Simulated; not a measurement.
# Rb3Sn7Co2, PBE: a self-consistent calculation at fixed positions

Program: an electronic-structure code (development build), plane waves with its own PAW datasets. The cell is a known structure type with other elements put in, then strained and with its atoms displaced. It was generated, and needn't be a real material.

## Input

Lengths are in Å, energies in eV and positions fractional. Keys for the starting density, mixing and convergence are left out.

```yaml
crystal:
  lattice:
    - [4.524385, -0.087022, -0.090054]
    - [2.523827, -14.520639, -0.081716]
    - [0.09025, -0.01223, -4.872666]
  atoms:
    - { symbol: Rb, position: [0.172159, 0.635156, 0.032623] }
    - { symbol: Rb, position: [0.844422, 0.363702, 0.045389] }
    - { symbol: Sn, position: [0.096721, 0.800611, 0.504413] }
    - { symbol: Sn, position: [0.920728, 0.172461, 0.541702] }
    - { symbol: Rb, position: [0.500644, 0.990572, 0.512798] }
    - { symbol: Sn, position: [0.043865, 0.999173, 0.058274] }
    - { symbol: Sn, position: [0.249562, 0.425882, 0.481824] }
    - { symbol: Sn, position: [0.677669, 0.569378, 0.50898] }
    - { symbol: Sn, position: [0.401894, 0.185374, 0.008487] }
    - { symbol: Sn, position: [0.571437, 0.825798, 0.996909] }
    - { symbol: Co, position: [0.349, 0.268459, 0.50187] }
    - { symbol: Co, position: [0.647246, 0.740468, 0.51346] }
kpoints:
  mp_grid: { grid: [4, 2, 4], shift: [0.5, 0.0, 0.0] }
magnetization:
  spin_polarized: false
scf:
  occupations: { method: fermi_dirac }
  lower_state_search: "off"
hamiltonian:
  pseudopotentials: { kind: paw }
  xc: pbe
basis:
  ecutwfc: 420
```

## Result

- Free energy: -62221.6462 eV per cell, -5185.1372 eV per atom (its zero depends on the PAW datasets)
- Energy extrapolated to zero smearing: -62221.5020 eV per cell
- Valence electrons: 159
- k-points at the start of the run: 16
- Spin: not polarised

Electrons near each atom are the smooth valence density's integral over a sphere (radii in Å: Rb 1.40, Sn 1.40, Co 1.39). The spheres may overlap, only waves up to 11 Å⁻¹ are summed, and the values aren't ionic charges.

| Atom | Electrons |
|---|---|
| Rb 1 | 7.54 |
| Rb 2 | 7.55 |
| Sn 3 | 12.35 |
| Sn 4 | 12.21 |
| Rb 5 | 7.60 |
| Sn 6 | 12.14 |
| Sn 7 | 12.37 |
| Sn 8 | 12.27 |
| Sn 9 | 12.18 |
| Sn 10 | 12.19 |
| Co 11 | 16.75 |
| Co 12 | 16.82 |

Long-wave Fourier components of the smooth valence density, as its integral over the cell times exp(-iG·r), in electrons:

| h k l | d, Å | Re | Im |
|---|---|---|---|
| 0 1 0 | 14.469 | 5.66 | 0.75 |
| 0 2 0 | 7.235 | -31.0 | 1.45 |
| 0 0 1 | 4.870 | -35.6 | -2.95 |
| 0 3 0 | 4.823 | -9.96 | -2.38 |
| 0 1 1 | 4.621 | 18.2 | -1.02 |
| 0 1 -1 | 4.610 | 19.8 | -1.69 |
| 1 1 0 | 4.491 | -19.2 | -4.51 |
| 1 0 0 | 4.440 | -12.0 | -6.94 |
| 1 2 0 | 4.152 | 25.8 | -1.00 |
| 0 2 1 | 4.047 | 22.1 | -5.55 |
| 1 -1 0 | 4.035 | 28.6 | 2.50 |
| 0 2 -1 | 4.032 | 15.5 | 6.28 |
| 1 3 0 | 3.628 | 14.1 | -13.6 |
| 0 4 0 | 3.617 | 21.5 | -1.71 |

This state isn't known to be the ground state.
